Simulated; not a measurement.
# Tl4Zr2S6, r2SCAN: a self-consistent calculation at fixed positions

Program: an electronic-structure code (development build), plane waves with its own PAW datasets. The cell matches entry 7019865 of the Crystallography Open Database, at 1.046 times its volume per atom.

## Input

Lengths are in Å, energies in eV and positions fractional. Keys for the starting density, mixing and convergence are left out.

```yaml
crystal:
  lattice:
    - [8.034494, 0.0, 0.0]
    - [0.0, 3.821508, 0.0]
    - [-1.357, 0.0, 10.340887]
  atoms:
    - { symbol: Tl, position: [0.06374, 0.25, 0.66029] }
    - { symbol: Tl, position: [0.93626, 0.75, 0.33971] }
    - { symbol: Tl, position: [0.75009, 0.25, 0.00227] }
    - { symbol: Tl, position: [0.24991, 0.75, 0.99773] }
    - { symbol: Zr, position: [0.41111, 0.25, 0.33548] }
    - { symbol: Zr, position: [0.58889, 0.75, 0.66452] }
    - { symbol: S, position: [0.1362, 0.25, 0.1927] }
    - { symbol: S, position: [0.8638, 0.75, 0.8073] }
    - { symbol: S, position: [0.4565, 0.25, 0.7868] }
    - { symbol: S, position: [0.5435, 0.75, 0.2132] }
    - { symbol: S, position: [0.6888, 0.25, 0.51506] }
    - { symbol: S, position: [0.3112, 0.75, 0.48494] }
kpoints:
  mp_grid: { grid: [3, 5, 2], shift: [0.5, 0.0, 0.0] }
magnetization:
  spin_polarized: false
scf:
  occupations: { method: gaussian, width: 0.2812 }
  lower_state_search: "off"
hamiltonian:
  pseudopotentials: { kind: paw }
  xc: r2scan
basis:
  ecutwfc: 500
```

## Result

- Free energy: -59673.4196 eV per cell, -4972.7850 eV per atom (its zero depends on the PAW datasets)
- Energy extrapolated to zero smearing: -59673.4194 eV per cell
- Valence electrons: 112
- k-points at the start of the run: 12
- Spin: not polarised

Electrons near each atom are the smooth valence density's integral over a sphere (radii in Å: Tl 1.40, Zr 1.40, S 1.32). The spheres may overlap, only waves up to 11 Å⁻¹ are summed, and the values aren't ionic charges.

| Atom | Electrons |
|---|---|
| Tl 1 | 11.15 |
| Tl 2 | 11.15 |
| Tl 3 | 11.16 |
| Tl 4 | 11.16 |
| Zr 5 | 9.84 |
| Zr 6 | 9.84 |
| S 7 | 5.33 |
| S 8 | 5.33 |
| S 9 | 5.35 |
| S 10 | 5.35 |
| S 11 | 5.40 |
| S 12 | 5.40 |

Long-wave Fourier components of the smooth valence density, as the integral over the cell of the density times exp(-iG·r), in electrons:

| h k l | d, Å | Re | Im |
|---|---|---|---|
| 0 0 1 | 10.341 | -4.66 | 0.00 |
| 1 0 0 | 7.966 | -3.76 | 0.00 |
| 1 0 -1 | 6.750 | 8.67 | 0.00 |
| 1 0 1 | 5.948 | -5.09 | 0.00 |
| 0 0 2 | 5.170 | -3.17 | 0.00 |
| 1 0 -2 | 4.620 | -0.61 | 0.00 |
| 1 0 2 | 4.100 | -1.02 | 0.00 |
| 2 0 0 | 3.983 | 1.11 | 0.00 |
| 2 0 -1 | 3.891 | -32.2 | 0.00 |
| 0 1 1 | 3.585 | 2.58 | 0.00 |
| 0 1 -1 | 3.585 | -2.58 | 0.00 |
| 2 0 1 | 3.565 | -8.38 | 0.00 |
| 0 0 3 | 3.447 | 28.5 | 0.00 |
| 1 1 0 | 3.446 | 1.94 | 0.00 |

This state isn't known to be the ground state.
